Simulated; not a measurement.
# Lu2N6C3, LDA: a self-consistent calculation at fixed positions

Program: an electronic-structure code (development build), plane waves with its own PAW datasets. The cell matches entry 4332821 of the Crystallography Open Database, at 1.008 times its volume per atom.

## Input

Lengths are in Å, energies in eV and positions fractional. Keys for the starting density, mixing and convergence are left out.

```yaml
crystal:
  lattice:
    - [3.144604, 1.815541, 4.906157]
    - [-3.144604, 1.815541, 4.906157]
    - [0.0, -3.631072, 4.906157]
  atoms:
    - { symbol: Lu, position: [0.1716, 0.1716, 0.1716] }
    - { symbol: Lu, position: [0.8284, 0.8284, 0.8284] }
    - { symbol: "N", position: [0.8193, 0.4075, 0.0093] }
    - { symbol: "N", position: [0.0093, 0.8193, 0.4075] }
    - { symbol: "N", position: [0.4075, 0.0093, 0.8193] }
    - { symbol: "N", position: [0.9907, 0.5925, 0.1807] }
    - { symbol: "N", position: [0.5925, 0.1807, 0.9907] }
    - { symbol: "N", position: [0.1807, 0.9907, 0.5925] }
    - { symbol: C, position: [0.2975, 0.0, 0.7025] }
    - { symbol: C, position: [0.7025, 0.2975, 0.0] }
    - { symbol: C, position: [0.0, 0.7025, 0.2975] }
kpoints:
  mp_grid: { grid: [4, 4, 4], shift: [0.0, 0.0, 0.0] }
magnetization:
  spin_polarized: false
scf:
  occupations: { method: cold, width: 0.1428 }
  lower_state_search: "off"
hamiltonian:
  pseudopotentials: { kind: paw }
  xc: lda
basis:
  ecutwfc: 420
```

## Result

- Free energy: -31966.0498 eV per cell, -2906.0045 eV per atom (its zero depends on the PAW datasets)
- Energy extrapolated to zero smearing: -31966.0498 eV per cell
- Valence electrons: 92
- k-points at the start of the run: 13
- Spin: not polarised

Electrons near each atom are the smooth valence density's integral over a sphere (radii in Å: Lu 1.40, N 1.02, C 1.06). The spheres may overlap, only waves up to 11 Å⁻¹ are summed, and the values aren't ionic charges.

| Atom | Electrons |
|---|---|
| Lu 1 | 23.02 |
| Lu 2 | 23.02 |
| N 3 | 5.38 |
| N 4 | 5.38 |
| N 5 | 5.38 |
| N 6 | 5.38 |
| N 7 | 5.38 |
| N 8 | 5.38 |
| C 9 | 5.28 |
| C 10 | 5.28 |
| C 11 | 5.28 |

Long-wave Fourier components of the smooth valence density, as the integral over the cell of the density times exp(-iG·r), in electrons:

| h k l | d, Å | Re | Im |
|---|---|---|---|
| 0 0 1 | 5.108 | 26.7 | 0.00 |
| 1 0 0 | 5.108 | 26.7 | 0.00 |
| 0 1 0 | 5.108 | 26.7 | 0.00 |
| 1 1 1 | 4.906 | -30.5 | 0.00 |
| 1 0 1 | 4.378 | -23.4 | 0.00 |
| 0 1 1 | 4.378 | -23.4 | 0.00 |
| 1 1 0 | 4.378 | -23.4 | 0.00 |
| 0 1 -1 | 3.145 | 22.9 | -20.3 |
| 1 0 -1 | 3.145 | 22.9 | 20.3 |
| 1 -1 0 | 3.145 | 22.9 | -20.3 |
| 1 1 2 | 3.049 | -10.2 | 0.00 |
| 2 1 1 | 3.049 | -10.2 | 0.00 |
| 1 2 1 | 3.049 | -10.2 | 0.00 |
| 1 -1 1 | 2.678 | 4.50 | 0.00 |

This state isn't known to be the ground state.
